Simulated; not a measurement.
# Sb2, PBE: a self-consistent calculation at fixed positions

Program: an electronic-structure code (development build), plane waves with its own PAW datasets. The cell is a known structure type with other elements put in, then strained and with its atoms displaced. It was generated, and needn't be a real material.

## Input

Lengths are in Å, energies in eV and positions fractional. Keys for the starting density, mixing and convergence are left out.

```yaml
crystal:
  lattice:
    - [-0.017417, 3.071518, 3.130938]
    - [3.113803, -0.091457, 3.204978]
    - [3.086955, 3.118711, -0.064609]
  atoms:
    - { symbol: Sb, position: [0.025678, 0.026281, 0.975802] }
    - { symbol: Sb, position: [0.46788, 0.476156, 0.511268] }
kpoints:
  mp_grid: { grid: [5, 5, 5], shift: [0.0, 0.0, 0.5] }
magnetization:
  spin_polarized: false
scf:
  occupations: { method: cold, width: 0.0366 }
  lower_state_search: "off"
hamiltonian:
  pseudopotentials: { kind: paw }
  xc: pbe
basis:
  ecutwfc: 420
```

## Result

- Free energy: -12968.9015 eV per cell, -6484.4507 eV per atom (its zero depends on the PAW datasets)
- Energy extrapolated to zero smearing: -12968.9013 eV per cell
- Valence electrons: 30
- k-points at the start of the run: 63
- Spin: not polarised

Electrons near each atom are the smooth valence density's integral over a sphere (radii in Å: Sb 1.40). The spheres may overlap, only waves up to 11 Å⁻¹ are summed, and the values aren't ionic charges.

| Atom | Electrons |
|---|---|
| Sb 1 | 13.01 |
| Sb 2 | 13.01 |

Long-wave Fourier components of the smooth valence density, as its integral over the cell times exp(-iG·r), in electrons:

| h k l | d, Å | Re | Im |
|---|---|---|---|
| 0 1 0 | 3.710 | -0.02 | -3.24 |
| 0 0 1 | 3.667 | -0.09 | 2.29 |
| 1 0 0 | 3.597 | 0.07 | -3.65 |
| 1 1 1 | 3.570 | 0.24 | -4.53 |
| 1 1 0 | 3.198 | 17.6 | 0.22 |
| 1 0 1 | 3.138 | 18.2 | 1.11 |
| 0 1 1 | 3.109 | 18.2 | 0.60 |
| 0 1 -1 | 2.291 | 13.1 | -0.64 |
| 1 2 1 | 2.232 | 12.3 | 0.56 |
| 1 0 -1 | 2.226 | 12.7 | -0.26 |
| 1 -1 0 | 2.224 | 13.2 | 0.37 |
| 1 1 2 | 2.193 | 12.9 | 1.21 |
| 2 1 1 | 2.193 | 11.9 | 0.88 |
| 1 2 0 | 1.948 | 0.03 | -5.30 |

This state isn't known to be the ground state.
